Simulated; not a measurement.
# Bi2As2O8, r2SCAN: a self-consistent calculation at fixed positions

Program: an electronic-structure code (development build), plane waves with its own PAW datasets. The cell is a slab in vacuum. It was generated, and needn't be a real material.

## Input

Lengths are in Å, energies in eV and positions fractional. Keys for the starting density, mixing and convergence are left out.

```yaml
crystal:
  lattice:
    - [5.215078, 0.0, 0.0]
    - [-2.193139, 6.539559, 0.0]
    - [0.0, 0.0, 20.4611904]
  atoms:
    - { symbol: Bi, position: [0.520753, 0.046688, 0.4154206] }
    - { symbol: Bi, position: [0.388962, 0.794057, 0.5845794] }
    - { symbol: As, position: [0.110997, 0.212834, 0.52561451] }
    - { symbol: As, position: [0.799874, 0.63337, 0.47117821] }
    - { symbol: O, position: [0.26464, 0.129353, 0.57915774] }
    - { symbol: O, position: [0.617179, 0.564456, 0.53923511] }
    - { symbol: O, position: [0.789702, 0.024918, 0.51124437] }
    - { symbol: O, position: [0.856003, 0.412423, 0.43927968] }
    - { symbol: O, position: [0.634334, 0.712171, 0.41702188] }
    - { symbol: O, position: [0.278093, 0.273353, 0.4611884] }
    - { symbol: O, position: [0.102514, 0.814066, 0.48763338] }
    - { symbol: O, position: [0.041369, 0.409248, 0.55717992] }
kpoints:
  mp_grid: { grid: [4, 3, 1], shift: [0.5, 0.0, 0.0] }
magnetization:
  spin_polarized: false
scf:
  occupations: { method: fermi_dirac }
  lower_state_search: "off"
hamiltonian:
  pseudopotentials: { kind: paw }
  xc: r2scan
efield:
  axis: 3
  dipole_correction: true
  amplitude: 0.046
basis:
  ecutwfc: 500
```

## Result

- Free energy: -39088.8333 eV per cell, -3257.4028 eV per atom (its zero depends on the PAW datasets)
- Energy extrapolated to zero smearing: -39088.8315 eV per cell
- Valence electrons: 108
- k-points at the start of the run: 6
- Spin: not polarised

Electrons near each atom are the smooth valence density's integral over a sphere (radii in Å: Bi 1.40, As 1.40, O 0.95). The spheres may overlap, only waves up to 11 Å⁻¹ are summed, and the values aren't ionic charges.

| Atom | Electrons |
|---|---|
| Bi 1 | 12.33 |
| Bi 2 | 12.31 |
| As 3 | 17.70 |
| As 4 | 16.88 |
| O 5 | 5.89 |
| O 6 | 5.74 |
| O 7 | 5.67 |
| O 8 | 5.65 |
| O 9 | 5.84 |
| O 10 | 5.89 |
| O 11 | 5.73 |
| O 12 | 5.78 |

Long-wave Fourier components of the smooth valence density, as its integral over the cell times exp(-iG·r), in electrons:

| h k l | d, Å | Re | Im |
|---|---|---|---|
| 0 0 1 | 20.461 | -99.7 | -0.58 |
| 0 0 2 | 10.231 | 77.5 | 0.95 |
| 0 0 3 | 6.820 | -48.2 | -0.96 |
| 0 1 0 | 6.540 | 3.76 | 1.33 |
| 0 1 1 | 6.229 | -2.72 | -0.68 |
| 0 1 -1 | 6.229 | -1.85 | -0.23 |
| 0 1 2 | 5.510 | -1.52 | -1.78 |
| 0 1 -2 | 5.510 | -1.25 | -1.65 |
| 0 0 4 | 5.115 | 19.8 | 0.66 |
| 1 0 0 | 4.944 | -1.05 | -0.06 |
| 1 0 1 | 4.806 | 10.0 | 2.69 |
| 1 0 -1 | 4.806 | -13.2 | -3.88 |
| 1 -1 0 | 4.734 | 5.56 | -0.13 |
| 0 1 3 | 4.720 | 7.54 | 5.16 |

This state isn't known to be the ground state.
